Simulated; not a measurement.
# Ti2In4S8, r2SCAN +U: a self-consistent calculation at fixed positions

Program: an electronic-structure code (development build), plane waves with its own PAW datasets. The cell is a known structure type with other elements put in, at an estimated volume. It was generated, and needn't be a real material.

## Input

Lengths are in Å, energies in eV and positions fractional. Keys for the starting density, mixing and convergence are left out.

```yaml
crystal:
  lattice:
    - [0.0, 5.383917, 5.383917]
    - [5.383917, 0.0, 5.383917]
    - [5.383917, 5.383917, 0.0]
  atoms:
    - { symbol: Ti, position: [0.0, 0.0, 0.0], spin: 1.0 }
    - { symbol: Ti, position: [0.25, 0.25, 0.25], spin: -1.0 }
    - { symbol: In, position: [0.625, 0.625, 0.625] }
    - { symbol: In, position: [0.125, 0.625, 0.625] }
    - { symbol: In, position: [0.625, 0.625, 0.125] }
    - { symbol: In, position: [0.625, 0.125, 0.625] }
    - { symbol: S, position: [0.384, 0.384, 0.384] }
    - { symbol: S, position: [0.402, 0.866, 0.866] }
    - { symbol: S, position: [0.384, 0.384, 0.848] }
    - { symbol: S, position: [0.866, 0.402, 0.866] }
    - { symbol: S, position: [0.848, 0.384, 0.384] }
    - { symbol: S, position: [0.866, 0.866, 0.866] }
    - { symbol: S, position: [0.384, 0.848, 0.384] }
    - { symbol: S, position: [0.866, 0.866, 0.402] }
kpoints:
  mp_grid: { grid: [3, 3, 3], shift: [0.0, 0.0, 0.0] }
magnetization:
  spin_polarized: true
scf:
  occupations: { method: methfessel_paxton, width: 0.0456 }
hamiltonian:
  pseudopotentials: { kind: paw }
  xc: r2scan
  hubbard:
    sites: [{ species: Ti, l: d, u_eff: 3.76 }]
    projectors: all-electron-ortho-atomic
basis:
  ecutwfc: 500
```

## Result

- Free energy: -34712.2100 eV per cell, -2479.4436 eV per atom (its zero depends on the PAW datasets)
- Energy extrapolated to zero smearing: -34712.2100 eV per cell
- Valence electrons: 124
- k-points at the start of the run: 4
- Spin: collinear
- Total spin moment of the cell: about 0.0 μB

Electrons near each atom are the smooth valence density's integral over a sphere (radii in Å: Ti 1.40, In 1.40, S 1.32). The spheres may overlap, only waves up to 11 Å⁻¹ are summed, and the values aren't ionic charges. The spin moments are the program's own, from other spheres that don't overlap.

| Atom | Electrons | Spin moment, μB |
|---|---|---|
| Ti 1 | 10.70 | 1.53 |
| Ti 2 | 10.70 | -1.53 |
| In 3 | 11.42 | 0.00 |
| In 4 | 11.42 | 0.00 |
| In 5 | 11.42 | 0.00 |
| In 6 | 11.42 | 0.00 |
| S 7 | 5.45 | 0.01 |
| S 8 | 5.45 | -0.01 |
| S 9 | 5.45 | 0.01 |
| S 10 | 5.45 | -0.01 |
| S 11 | 5.45 | 0.01 |
| S 12 | 5.45 | -0.01 |
| S 13 | 5.45 | 0.01 |
| S 14 | 5.45 | -0.01 |

Long-wave Fourier components of the smooth valence density, as its integral over the cell times exp(-iG·r), in electrons:

| h k l | d, Å | Re | Im |
|---|---|---|---|
| 0 0 1 | 6.217 | -7.77 | 7.77 |
| 0 1 0 | 6.217 | -7.77 | 7.77 |
| 1 0 0 | 6.217 | -7.77 | 7.77 |
| 1 1 1 | 6.217 | -7.77 | -7.77 |
| 0 1 -1 | 3.807 | 17.3 | 0.00 |
| 1 0 -1 | 3.807 | 17.3 | 0.00 |
| 1 1 2 | 3.807 | 17.3 | 0.00 |
| 1 2 1 | 3.807 | 17.3 | 0.00 |
| 1 -1 0 | 3.807 | 17.3 | 0.00 |
| 2 1 1 | 3.807 | 17.3 | 0.00 |
| 0 1 2 | 3.247 | 18.6 | 18.6 |
| 0 2 1 | 3.247 | 18.6 | 18.6 |
| 1 0 2 | 3.247 | 18.6 | 18.6 |
| 1 1 -1 | 3.247 | 18.6 | -18.6 |

This state isn't known to be the ground state.
